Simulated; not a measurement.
# Ga2Na2P3MnK4, a composed functional: a self-consistent calculation at fixed positions

Program: an electronic-structure code (development build), plane waves with its own PAW datasets. The cell is a crystal's, with a point defect. It was generated, and needn't be a real material.

## Input

Lengths are in Å, energies in eV and positions fractional. Keys for the starting density, mixing and convergence are left out.

```yaml
crystal:
  lattice:
    - [-0.03301, 0.020028, 6.334637]
    - [6.44817, -0.027246, -0.034104]
    - [3.21074, 7.168148, -3.161702]
  atoms:
    - { symbol: Ga, position: [0.76096, 0.486672, 0.02568] }
    - { symbol: Ga, position: [0.284317, 0.501675, 0.016425] }
    - { symbol: Na, position: [0.240964, 0.983377, 0.007737] }
    - { symbol: Na, position: [0.756009, 0.00553, 0.011569] }
    - { symbol: P, position: [0.590913, 0.627505, 0.182471] }
    - { symbol: P, position: [0.384572, 0.383692, 0.811984] }
    - { symbol: Mn, position: [0.887133, 0.799358, 0.824688] }
    - { symbol: P, position: [0.110954, 0.207688, 0.186579] }
    - { symbol: K, position: [0.837472, 0.41533, 0.657008] }
    - { symbol: K, position: [0.167557, 0.578733, 0.340701] }
    - { symbol: K, position: [0.669277, 0.048638, 0.348022] }
    - { symbol: K, position: [0.318175, 0.938228, 0.651023] }
kpoints:
  mp_grid: { grid: [3, 3, 3], shift: [0.5, 0.5, 0.0] }
magnetization:
  spin_polarized: false
scf:
  occupations: { method: methfessel_paxton, width: 0.0521 }
  lower_state_search: "off"
hamiltonian:
  pseudopotentials: { kind: paw }
  xc: { exchange: pbe, correlation: pbe }
total_charge: -1
basis:
  ecutwfc: 420
```

## Result

- Free energy: -22847.6816 eV per cell, -1903.9735 eV per atom (its zero depends on the PAW datasets)
- Energy extrapolated to zero smearing: -22847.6805 eV per cell
- Valence electrons: 111
- k-points at the start of the run: 14
- Spin: not polarised

Electrons near each atom are the smooth valence density's integral over a sphere (radii in Å: Ga 1.40, Na 1.40, P 1.39, Mn 1.40, K 1.40). The spheres may overlap, only waves up to 11 Å⁻¹ are summed, and the values aren't ionic charges.

| Atom | Electrons |
|---|---|
| Ga 1 | 12.20 |
| Ga 2 | 12.30 |
| Na 3 | 8.49 |
| Na 4 | 8.48 |
| P 5 | 4.63 |
| P 6 | 4.45 |
| Mn 7 | 14.32 |
| P 8 | 4.53 |
| K 9 | 7.89 |
| K 10 | 7.91 |
| K 11 | 7.90 |
| K 12 | 7.88 |

Long-wave Fourier components of the smooth valence density, as its integral over the cell times exp(-iG·r), in electrons:

| h k l | d, Å | Re | Im |
|---|---|---|---|
| 0 0 1 | 7.191 | 34.4 | 4.43 |
| 0 1 0 | 5.902 | -6.65 | 9.36 |
| 0 1 1 | 5.865 | -16.0 | 8.68 |
| 1 0 0 | 5.810 | 7.01 | 5.63 |
| 1 0 -1 | 5.784 | 7.14 | -4.12 |
| 1 -1 -1 | 4.542 | -0.29 | -9.25 |
| 1 1 0 | 4.495 | -2.79 | 8.32 |
| 0 1 -1 | 3.863 | 1.40 | -0.22 |
| 1 -1 0 | 3.858 | -1.09 | -3.80 |
| 1 0 1 | 3.834 | -2.35 | 9.81 |
| 0 1 2 | 3.832 | -14.4 | 1.01 |
| 1 -1 -2 | 3.823 | 3.30 | -4.85 |
| 1 1 -1 | 3.814 | 0.68 | 6.73 |
| 1 0 -2 | 3.811 | -0.99 | -8.53 |

This state isn't known to be the ground state.
